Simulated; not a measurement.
# Cd3Si2Tb2, PBE +U: a self-consistent calculation at fixed positions

Program: an electronic-structure code (development build), plane waves with its own PAW datasets. The cell is a known structure type with other elements put in, then strained and with its atoms displaced. It was generated, and needn't be a real material.

## Input

Lengths are in Å, energies in eV and positions fractional. Keys for the starting density, mixing and convergence are left out.

```yaml
crystal:
  lattice:
    - [-0.130966, 4.315377, 0.000463]
    - [5.614612, -2.322764, 0.00936]
    - [1.374905, -0.042006, -7.160162]
  atoms:
    - { symbol: Cd, position: [0.97834, 0.986505, 0.000926], spin: 0.0 }
    - { symbol: Cd, position: [0.292872, 0.634578, 0.858965], spin: 0.0 }
    - { symbol: Cd, position: [0.702908, 0.370105, 0.120732], spin: 0.0 }
    - { symbol: Si, position: [0.07923, 0.173505, 0.360597], spin: 0.0 }
    - { symbol: Si, position: [0.892898, 0.794329, 0.644566], spin: 0.0 }
    - { symbol: Tb, position: [0.630113, 0.238859, 0.654447], spin: 6.0 }
    - { symbol: Tb, position: [0.369737, 0.745354, 0.30931], spin: 6.0 }
kpoints:
  mp_grid: { grid: [5, 4, 3], shift: [0.5, 0.0, 0.5] }
magnetization:
  spin_polarized: true
scf:
  occupations: { method: methfessel_paxton, width: 0.062 }
hamiltonian:
  pseudopotentials: { kind: paw }
  xc: pbe
  hubbard:
    projectors: all-electron-ortho-atomic
    sites: [{ species: Tb, l: f, u: 6.58, j: 0.73 }]
basis:
  ecutwfc: 420
```

## Result

- Free energy: -45923.7478 eV per cell, -6560.5354 eV per atom (its zero depends on the PAW datasets)
- Energy extrapolated to zero smearing: -45923.7479 eV per cell
- Valence electrons: 106
- k-points at the start of the run: 31
- Spin: collinear
- Total spin moment of the cell: about 12.4 μB

Electrons near each atom are the smooth valence density's integral over a sphere (radii in Å: Cd 1.40, Si 1.40, Tb 1.40). The spheres may overlap, only waves up to 11 Å⁻¹ are summed, and the values aren't ionic charges. The spin moments are the program's own, from other spheres that don't overlap.

| Atom | Electrons | Spin moment, μB |
|---|---|---|
| Cd 1 | 18.74 | 0.01 |
| Cd 2 | 18.77 | 0.00 |
| Cd 3 | 18.72 | -0.01 |
| Si 4 | 3.15 | -0.03 |
| Si 5 | 3.15 | -0.04 |
| Tb 6 | 16.58 | 6.11 |
| Tb 7 | 16.58 | 6.12 |

Long-wave Fourier components of the smooth valence density, as its integral over the cell times exp(-iG·r), in electrons:

| h k l | d, Å | Re | Im |
|---|---|---|---|
| 0 0 1 | 7.162 | 23.7 | -0.26 |
| 0 1 0 | 5.444 | -3.47 | 2.06 |
| 0 1 1 | 4.786 | 4.35 | 3.57 |
| 1 -1 0 | 4.090 | -18.0 | 1.32 |
| 0 1 -1 | 3.990 | -4.35 | 3.06 |
| 1 0 0 | 3.929 | -8.66 | 2.30 |
| 1 -1 -1 | 3.665 | 13.7 | 1.61 |
| 0 0 2 | 3.581 | -2.02 | -3.72 |
| 1 0 1 | 3.546 | 18.7 | 1.93 |
| 1 -1 1 | 3.449 | 9.44 | -0.43 |
| 1 0 -1 | 3.351 | 12.0 | 0.61 |
| 0 1 2 | 3.287 | -22.6 | -6.63 |
| 1 -2 0 | 2.860 | 52.3 | -0.69 |
| 1 -2 -1 | 2.802 | 4.81 | 3.90 |

This state isn't known to be the ground state. An open f shell has many self-consistent states, and a run often ends in a higher one.
